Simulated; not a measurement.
# Ge2Cu4S8Cd2, PBE: a self-consistent calculation at fixed positions

Program: an electronic-structure code (development build), plane waves with its own PAW datasets. The cell is a known structure type with other elements put in, then strained and with its atoms displaced. It was generated, and needn't be a real material.

## Input

Lengths are in Å, energies in eV and positions fractional. Keys for the starting density, mixing and convergence are left out.

```yaml
crystal:
  lattice:
    - [7.523509, 0.059398, 0.005226]
    - [0.050644, 6.355117, 0.086863]
    - [0.004298, 0.08378, 6.128155]
  atoms:
    - { symbol: Ge, position: [0.01086, 0.670304, 0.368749] }
    - { symbol: Ge, position: [0.504135, 0.321723, 0.856666] }
    - { symbol: Cu, position: [0.261025, 0.125989, 0.384915] }
    - { symbol: Cu, position: [0.236248, 0.831517, 0.849059] }
    - { symbol: Cu, position: [0.750883, 0.177549, 0.380122] }
    - { symbol: Cu, position: [0.750105, 0.837952, 0.868243] }
    - { symbol: S, position: [0.993453, 0.673588, 0.012414] }
    - { symbol: S, position: [0.490532, 0.333427, 0.493376] }
    - { symbol: S, position: [0.275084, 0.162545, 0.00099] }
    - { symbol: S, position: [0.249303, 0.822964, 0.512443] }
    - { symbol: S, position: [0.741661, 0.197999, 0.001754] }
    - { symbol: S, position: [0.729925, 0.852544, 0.500382] }
    - { symbol: S, position: [0.010004, 0.33826, 0.504152] }
    - { symbol: S, position: [0.509666, 0.67331, 0.988235] }
    - { symbol: Cd, position: [0.975128, 0.371853, 0.851832] }
    - { symbol: Cd, position: [0.482628, 0.664457, 0.3533] }
kpoints:
  mp_grid: { grid: [3, 3, 3], shift: [0.5, 0.5, 0.5] }
magnetization:
  spin_polarized: false
scf:
  occupations: { method: fermi_dirac }
  lower_state_search: "off"
hamiltonian:
  pseudopotentials: { kind: paw }
  xc: pbe
basis:
  ecutwfc: 420
```

## Result

- Free energy: -58818.3017 eV per cell, -3676.1439 eV per atom (its zero depends on the PAW datasets)
- Energy extrapolated to zero smearing: -58818.2988 eV per cell
- Valence electrons: 192
- k-points at the start of the run: 14
- Spin: not polarised

Electrons near each atom are the smooth valence density's integral over a sphere (radii in Å: Ge 1.40, Cu 1.40, S 1.32, Cd 1.40). The spheres may overlap, only waves up to 11 Å⁻¹ are summed, and the values aren't ionic charges.

| Atom | Electrons |
|---|---|
| Ge 1 | 13.21 |
| Ge 2 | 13.42 |
| Cu 3 | 18.91 |
| Cu 4 | 18.92 |
| Cu 5 | 18.86 |
| Cu 6 | 18.83 |
| S 7 | 5.72 |
| S 8 | 5.64 |
| S 9 | 5.47 |
| S 10 | 5.93 |
| S 11 | 5.66 |
| S 12 | 5.49 |
| S 13 | 5.67 |
| S 14 | 5.58 |
| Cd 15 | 19.37 |
| Cd 16 | 19.37 |

Long-wave Fourier components of the smooth valence density, as the integral over the cell of the density times exp(-iG·r), in electrons:

| h k l | d, Å | Re | Im |
|---|---|---|---|
| 1 0 0 | 7.523 | -1.51 | 0.37 |
| 0 1 0 | 6.353 | 4.79 | 4.00 |
| 0 0 1 | 6.126 | -4.71 | 4.52 |
| 1 1 0 | 4.892 | 3.56 | -7.62 |
| 1 -1 0 | 4.816 | -12.3 | -1.47 |
| 1 0 1 | 4.753 | 3.66 | 16.7 |
| 1 0 -1 | 4.748 | 8.34 | -4.08 |
| 0 1 1 | 4.471 | -9.57 | 7.30 |
| 0 1 -1 | 4.351 | -0.19 | 10.9 |
| 1 1 1 | 3.864 | -8.94 | -3.86 |
| 1 -1 -1 | 3.824 | -2.71 | 3.88 |
| 1 1 -1 | 3.783 | -4.65 | 9.87 |
| 2 0 0 | 3.761 | -12.4 | 5.30 |
| 1 -1 1 | 3.750 | 1.67 | -6.28 |

This state isn't known to be the ground state.
